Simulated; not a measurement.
# PtAl2, a composed functional: a self-consistent calculation at fixed positions

Program: an electronic-structure code (development build), plane waves with its own PAW datasets. The cell is strained, with displaced atoms. It was generated, and needn't be a real material.

## Input

Lengths are in Å, energies in eV and positions fractional. Keys for the starting density, mixing and convergence are left out.

```yaml
crystal:
  lattice:
    - [0.132366, 2.945829, 2.945932]
    - [2.97982, -0.045104, 3.123402]
    - [2.969372, 3.112851, -0.034656]
  atoms:
    - { symbol: Pt, position: [0.953307, 0.055108, 0.003658] }
    - { symbol: Al, position: [0.167113, 0.370617, 0.281755] }
    - { symbol: Al, position: [0.712716, 0.814853, 0.791243] }
kpoints:
  mp_grid: { grid: [6, 5, 5], shift: [0.0, 0.5, 0.0] }
magnetization:
  spin_polarized: false
scf:
  occupations: { method: fermi_dirac }
  lower_state_search: "off"
hamiltonian:
  pseudopotentials: { kind: paw }
  xc: { exchange: { rpbe: 0.65, rpw86: 0.35 }, correlation: lyp }
basis:
  ecutwfc: 420
```

## Result

- Free energy: -13635.3253 eV per cell, -4545.1084 eV per atom (its zero depends on the PAW datasets)
- Energy extrapolated to zero smearing: -13635.3054 eV per cell
- Valence electrons: 24
- k-points at the start of the run: 76
- Spin: not polarised

Electrons near each atom are the smooth valence density's integral over a sphere (radii in Å: Pt 1.40, Al 1.40). The spheres may overlap, only waves up to 11 Å⁻¹ are summed, and the values aren't ionic charges.

| Atom | Electrons |
|---|---|
| Pt 1 | 17.29 |
| Al 2 | 2.25 |
| Al 3 | 2.29 |

Long-wave Fourier components of the smooth valence density, as its integral over the cell times exp(-iG·r), in electrons:

| h k l | d, Å | Re | Im |
|---|---|---|---|
| 0 1 0 | 3.549 | 11.5 | -4.02 |
| 0 0 1 | 3.532 | 12.5 | -0.27 |
| 1 1 1 | 3.489 | 12.3 | -0.89 |
| 1 0 0 | 3.284 | 11.5 | 3.47 |
| 1 0 1 | 3.044 | 9.58 | 2.80 |
| 1 1 0 | 3.044 | 9.94 | -0.34 |
| 0 1 1 | 2.904 | 9.27 | -3.14 |
| 0 1 -1 | 2.233 | 7.09 | -2.36 |
| 1 2 1 | 2.156 | 6.40 | -2.80 |
| 1 1 2 | 2.148 | 6.93 | -0.64 |
| 2 1 1 | 2.080 | 6.41 | 1.46 |
| 1 -1 0 | 2.057 | 5.17 | 3.77 |
| 1 0 -1 | 2.050 | 6.09 | 1.95 |
| 1 2 0 | 1.883 | 5.12 | -2.14 |

This state isn't known to be the ground state.
